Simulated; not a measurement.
# CoO2Ca2Cl2, PBE with spin-orbit coupling: a self-consistent calculation at fixed positions

Program: an electronic-structure code (development build), plane waves with its own PAW datasets. The cell is a known structure type with other elements put in, at an estimated volume. It was generated, and needn't be a real material.

## Input

Lengths are in Å, energies in eV and positions fractional. Keys for the starting density, mixing and convergence are left out.

```yaml
crystal:
  lattice:
    - [0.0, 3.894862, 0.0]
    - [3.894862, 0.0, 0.0]
    - [1.947431, 1.947431, -7.543398]
  atoms:
    - { symbol: Co, position: [0.0, 0.0, 0.0], spin: 3, spin_axis: [0.24251, 0.24251, -0.93935] }
    - { symbol: O, position: [0.5, 0.0, 0.0] }
    - { symbol: O, position: [0.0, 0.5, 0.0] }
    - { symbol: Ca, position: [0.3957, 0.3957, 0.2086] }
    - { symbol: Ca, position: [0.6043, 0.6043, 0.7914] }
    - { symbol: Cl, position: [0.1826, 0.1826, 0.6348] }
    - { symbol: Cl, position: [0.8174, 0.8174, 0.3652] }
kpoints:
  mp_grid: { grid: [5, 5, 3], shift: [0.0, 0.0, 0.0] }
magnetization:
  noncollinear: true
  spin_orbit: true
scf:
  occupations: { method: fermi_dirac, width: 0.0463 }
hamiltonian:
  pseudopotentials: { kind: paw_fr }
  xc: pbe
basis:
  ecutwfc: 420
```

## Result

- Free energy: -12063.3116 eV per cell, -1723.3302 eV per atom (its zero depends on the PAW datasets)
- Energy extrapolated to zero smearing: -12063.2998 eV per cell
- Valence electrons: 63
- k-points at the start of the run: 24
- Spin: spinor wavefunctions
- Total spin moment of the cell: about (1.4, 1.4, -0.1) μB

Electrons near each atom are the smooth valence density's integral over a sphere (radii in Å: Co 1.39, O 0.95, Ca 1.40, Cl 1.28). The spheres may overlap, only waves up to 11 Å⁻¹ are summed, and the values aren't ionic charges. The spin moments are the program's own, under a smooth weight round each atom that overlaps its neighbours', so an atom can show some of a neighbour's spin and they needn't add up to the total.

| Atom | Electrons | Spin moment (x, y, z), μB |
|---|---|---|
| Co 1 | 17.07 | 1.25, 1.25, -0.04 |
| O 2 | 5.70 | 0.13, 0.13, 0.00 |
| O 3 | 5.70 | 0.13, 0.13, 0.00 |
| Ca 4 | 8.44 | 0.00, 0.00, 0.00 |
| Ca 5 | 8.44 | 0.00, 0.00, 0.00 |
| Cl 6 | 6.24 | 0.03, 0.03, 0.00 |
| Cl 7 | 6.24 | 0.03, 0.03, 0.00 |

Long-wave Fourier components of the smooth valence density, as its integral over the cell times exp(-iG·r), in electrons:

| h k l | d, Å | Re | Im |
|---|---|---|---|
| 0 0 1 | 7.543 | 23.8 | 0.00 |
| 0 0 2 | 3.772 | 11.4 | 0.00 |
| 0 1 0 | 3.771 | 7.04 | 0.00 |
| 0 1 1 | 3.771 | 7.04 | 0.00 |
| 1 0 0 | 3.771 | 7.04 | 0.00 |
| 1 0 1 | 3.771 | 7.04 | 0.00 |
| 0 1 2 | 3.079 | 10.0 | 0.00 |
| 0 1 -1 | 3.079 | 10.0 | 0.00 |
| 1 0 2 | 3.079 | 10.0 | 0.00 |
| 1 0 -1 | 3.079 | 10.0 | 0.00 |
| 1 1 1 | 2.754 | 20.0 | 0.00 |
| 1 -1 0 | 2.754 | 20.0 | 0.00 |
| 1 1 0 | 2.587 | 2.34 | 0.00 |
| 1 1 2 | 2.587 | 2.35 | 0.00 |

This state isn't known to be the ground state.
